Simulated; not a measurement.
# InMg2, LDA with spin-orbit coupling: a self-consistent calculation at fixed positions

Program: an electronic-structure code (development build), plane waves with its own PAW datasets. The cell is a known structure type with other elements put in, then strained and with its atoms displaced. It was generated, and needn't be a real material.

## Input

Lengths are in Å, energies in eV and positions fractional. Keys for the starting density, mixing and convergence are left out.

```yaml
crystal:
  lattice:
    - [0.017611, 3.359014, 3.434264]
    - [3.463496, -0.001641, 3.453515]
    - [3.437303, 3.352073, 0.024552]
  atoms:
    - { symbol: In, position: [0.064273, 0.986296, 0.992883] }
    - { symbol: Mg, position: [0.307705, 0.21696, 0.255499] }
    - { symbol: Mg, position: [0.753087, 0.729213, 0.742291] }
kpoints:
  mp_grid: { grid: [5, 5, 5], shift: [0.0, 0.5, 0.5] }
magnetization:
  noncollinear: true
  spin_orbit: true
scf:
  occupations: { method: fermi_dirac }
hamiltonian:
  pseudopotentials: { kind: paw_fr }
  xc: lda
basis:
  ecutwfc: 420
```

## Result

- Free energy: -9262.3191 eV per cell, -3087.4397 eV per atom (its zero depends on the PAW datasets)
- Energy extrapolated to zero smearing: -9262.2966 eV per cell
- Valence electrons: 33
- k-points at the start of the run: 63
- Spin: spinor wavefunctions, with every site's spin moment under 0.01 μB

Electrons near each atom are the smooth valence density's integral over a sphere (radii in Å: In 1.40, Mg 1.40). The spheres may overlap, only waves up to 11 Å⁻¹ are summed, and the values aren't ionic charges.

| Atom | Electrons |
|---|---|
| In 1 | 11.62 |
| Mg 2 | 8.87 |
| Mg 3 | 8.89 |

Long-wave Fourier components of the smooth valence density, as the integral over the cell of the density times exp(-iG·r), in electrons:

| h k l | d, Å | Re | Im |
|---|---|---|---|
| 0 1 0 | 3.954 | 9.87 | 0.90 |
| 1 1 1 | 3.952 | 11.7 | -2.56 |
| 1 0 0 | 3.925 | 5.84 | -3.14 |
| 0 0 1 | 3.915 | 8.57 | 0.41 |
| 0 1 1 | 3.441 | -6.30 | -1.51 |
| 1 1 0 | 3.431 | -6.77 | -2.33 |
| 1 0 1 | 3.356 | -6.43 | -0.28 |
| 1 2 1 | 2.446 | 18.6 | 0.83 |
| 1 0 -1 | 2.414 | 17.7 | -5.06 |
| 1 -1 0 | 2.406 | 16.9 | -7.18 |
| 2 1 1 | 2.401 | 16.4 | -6.16 |
| 1 1 2 | 2.400 | 18.2 | -1.44 |
| 0 1 -1 | 2.397 | 18.4 | 2.29 |
| 0 2 1 | 2.078 | 4.38 | 0.91 |

This state isn't known to be the ground state.
